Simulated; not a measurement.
# Zn6Fe2N8, r2SCAN: a self-consistent calculation at fixed positions

Program: an electronic-structure code (development build), plane waves with its own PAW datasets. The cell is a slab in vacuum. It was generated, and needn't be a real material.

## Input

Lengths are in Å, energies in eV and positions fractional. Keys for the starting density, mixing and convergence are left out.

```yaml
crystal:
  lattice:
    - [5.587778, 0.0, 0.0]
    - [0.000147, 5.23354, 0.0]
    - [0.0, 0.0, 21.95270337]
  atoms:
    - { symbol: Zn, position: [0.835229, 0.62284, 0.38949237] }
    - { symbol: Zn, position: [0.159529, 0.142638, 0.39086369] }
    - { symbol: Zn, position: [0.85244, 0.673783, 0.53418725] }
    - { symbol: Zn, position: [0.166457, 0.15464, 0.54024828] }
    - { symbol: Zn, position: [0.315396, 0.659365, 0.60772599] }
    - { symbol: Zn, position: [0.698177, 0.184144, 0.46135201] }
    - { symbol: Fe, position: [0.654649, 0.124409, 0.60941422] }
    - { symbol: Fe, position: [0.335938, 0.669656, 0.46491761] }
    - { symbol: "N", position: [0.816206, 0.035902, 0.53445936] }
    - { symbol: "N", position: [0.141636, 0.527059, 0.52765252] }
    - { symbol: "N", position: [0.863461, 0.019045, 0.38756522] }
    - { symbol: "N", position: [0.172411, 0.521737, 0.38719605] }
    - { symbol: "N", position: [0.278931, 0.112379, 0.61280395] }
    - { symbol: "N", position: [0.715047, 0.613914, 0.46310744] }
    - { symbol: "N", position: [0.667025, 0.592681, 0.60824698] }
    - { symbol: "N", position: [0.32098, 0.107722, 0.46378024] }
kpoints:
  mp_grid: { grid: [3, 4, 1], shift: [0.5, 0.0, 0.0] }
magnetization:
  spin_polarized: false
scf:
  occupations: { method: fermi_dirac }
  lower_state_search: "off"
hamiltonian:
  pseudopotentials: { kind: paw }
  xc: r2scan
efield:
  axis: 3
  dipole_correction: true
basis:
  ecutwfc: 500
```

## Result

- Free energy: -31984.7651 eV per cell, -1999.0478 eV per atom (its zero depends on the PAW datasets)
- Energy extrapolated to zero smearing: -31984.5290 eV per cell
- Valence electrons: 144
- k-points at the start of the run: 7
- Spin: not polarised

Electrons near each atom are the smooth valence density's integral over a sphere (radii in Å: Zn 1.40, Fe 1.40, N 1.02). The spheres may overlap, only waves up to 11 Å⁻¹ are summed, and the values aren't ionic charges.

| Atom | Electrons |
|---|---|
| Zn 1 | 11.93 |
| Zn 2 | 12.19 |
| Zn 3 | 12.79 |
| Zn 4 | 12.51 |
| Zn 5 | 11.19 |
| Zn 6 | 11.62 |
| Fe 7 | 15.29 |
| Fe 8 | 15.59 |
| N 9 | 4.86 |
| N 10 | 4.91 |
| N 11 | 4.72 |
| N 12 | 4.62 |
| N 13 | 4.70 |
| N 14 | 4.95 |
| N 15 | 4.55 |
| N 16 | 4.77 |

Long-wave Fourier components of the smooth valence density, as its integral over the cell times exp(-iG·r), in electrons:

| h k l | d, Å | Re | Im |
|---|---|---|---|
| 0 0 1 | 21.953 | -125 | 1.12 |
| 0 0 2 | 10.976 | 75.8 | -1.51 |
| 0 0 3 | 7.318 | -20.0 | 0.72 |
| 1 0 0 | 5.588 | 3.51 | -0.77 |
| 0 0 4 | 5.488 | -19.9 | 1.14 |
| 1 0 1 | 5.415 | -4.25 | -12.3 |
| 1 0 -1 | 5.415 | -1.99 | 14.3 |
| 0 1 0 | 5.234 | 1.66 | 0.89 |
| 0 1 1 | 5.091 | 0.57 | 2.75 |
| 0 1 -1 | 5.091 | -2.21 | -5.79 |
| 1 0 2 | 4.980 | 4.02 | 16.0 |
| 1 0 -2 | 4.980 | 0.37 | -19.0 |
| 0 1 2 | 4.724 | -3.44 | -3.65 |
| 0 1 -2 | 4.724 | 0.91 | 9.81 |

This state isn't known to be the ground state.
